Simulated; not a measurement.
# FeSnAg2S4, r2SCAN with spin-orbit coupling: a self-consistent calculation at fixed positions

Program: an electronic-structure code (development build), plane waves with its own PAW datasets. The cell is strained, with displaced atoms. It was generated, and needn't be a real material.

## Input

Lengths are in Å, energies in eV and positions fractional. Keys for the starting density, mixing and convergence are left out.

```yaml
crystal:
  lattice:
    - [0.011778, 5.680822, -0.108421]
    - [5.561521, 0.011778, 0.020952]
    - [2.766646, 2.94981, -5.3615]
  atoms:
    - { symbol: Fe, position: [0.038688, 0.032933, 0.959686], spin: 4, spin_axis: [0.00207, 0.99982, -0.01908] }
    - { symbol: Sn, position: [0.484394, 0.482558, 0.026561] }
    - { symbol: Ag, position: [0.233366, 0.713897, 0.477693] }
    - { symbol: Ag, position: [0.751467, 0.244355, 0.527847] }
    - { symbol: S, position: [0.360678, 0.401773, 0.743691] }
    - { symbol: S, position: [0.686034, 0.152026, 0.184108] }
    - { symbol: S, position: [0.910796, 0.895406, 0.721059] }
    - { symbol: S, position: [0.103311, 0.627893, 0.262836] }
kpoints:
  mp_grid: { grid: [4, 4, 4], shift: [0.5, 0.5, 0.0] }
magnetization:
  noncollinear: true
  spin_orbit: true
scf:
  occupations: { method: fermi_dirac }
hamiltonian:
  pseudopotentials: { kind: paw_fr }
  xc: r2scan
basis:
  ecutwfc: 500
```

## Result

- Free energy: -29328.7274 eV per cell, -3666.0909 eV per atom (its zero depends on the PAW datasets)
- Energy extrapolated to zero smearing: -29328.7213 eV per cell
- Valence electrons: 92
- k-points at the start of the run: 64
- Spin: spinor wavefunctions
- Total spin moment of the cell: about (0.0, 4.0, -0.1) μB

Electrons near each atom are the smooth valence density's integral over a sphere (radii in Å: Fe 1.40, Sn 1.40, Ag 1.40, S 1.32). The spheres may overlap, only waves up to 11 Å⁻¹ are summed, and the values aren't ionic charges. The spin moments are the program's own, under a smooth weight round each atom that overlaps its neighbours', so an atom can show some of a neighbour's spin and they needn't add up to the total.

| Atom | Electrons | Spin moment (x, y, z), μB |
|---|---|---|
| Fe 1 | 15.54 | 0.01, 3.16, -0.06 |
| Sn 2 | 12.32 | 0.00, 0.01, 0.00 |
| Ag 3 | 18.53 | 0.00, 0.05, 0.00 |
| Ag 4 | 18.32 | 0.00, 0.05, 0.00 |
| S 5 | 5.62 | 0.00, 0.13, 0.00 |
| S 6 | 5.52 | 0.00, 0.13, 0.00 |
| S 7 | 5.52 | 0.00, 0.09, 0.00 |
| S 8 | 5.77 | 0.00, 0.07, 0.00 |

Long-wave Fourier components of the smooth valence density, as its integral over the cell times exp(-iG·r), in electrons:

| h k l | d, Å | Re | Im |
|---|---|---|---|
| 0 0 1 | 5.315 | -7.26 | 2.59 |
| 1 0 1 | 5.090 | -3.45 | 1.22 |
| 0 1 0 | 4.943 | -1.03 | -4.75 |
| 1 0 0 | 4.930 | 7.06 | -3.87 |
| 0 1 1 | 4.912 | 11.4 | 0.64 |
| 1 1 1 | 3.982 | -5.52 | -6.27 |
| 1 -1 0 | 3.964 | -6.99 | 2.76 |
| 1 -1 1 | 3.228 | 44.2 | 10.1 |
| 1 1 2 | 3.220 | 44.3 | -8.74 |
| 1 1 0 | 3.154 | 46.5 | 12.1 |
| 1 -1 -1 | 3.129 | 43.6 | -14.3 |
| 1 0 2 | 3.059 | 13.0 | 6.17 |
| 0 1 -1 | 2.999 | 1.37 | -9.07 |
| 0 1 2 | 2.978 | -7.51 | 1.76 |

This state isn't known to be the ground state.
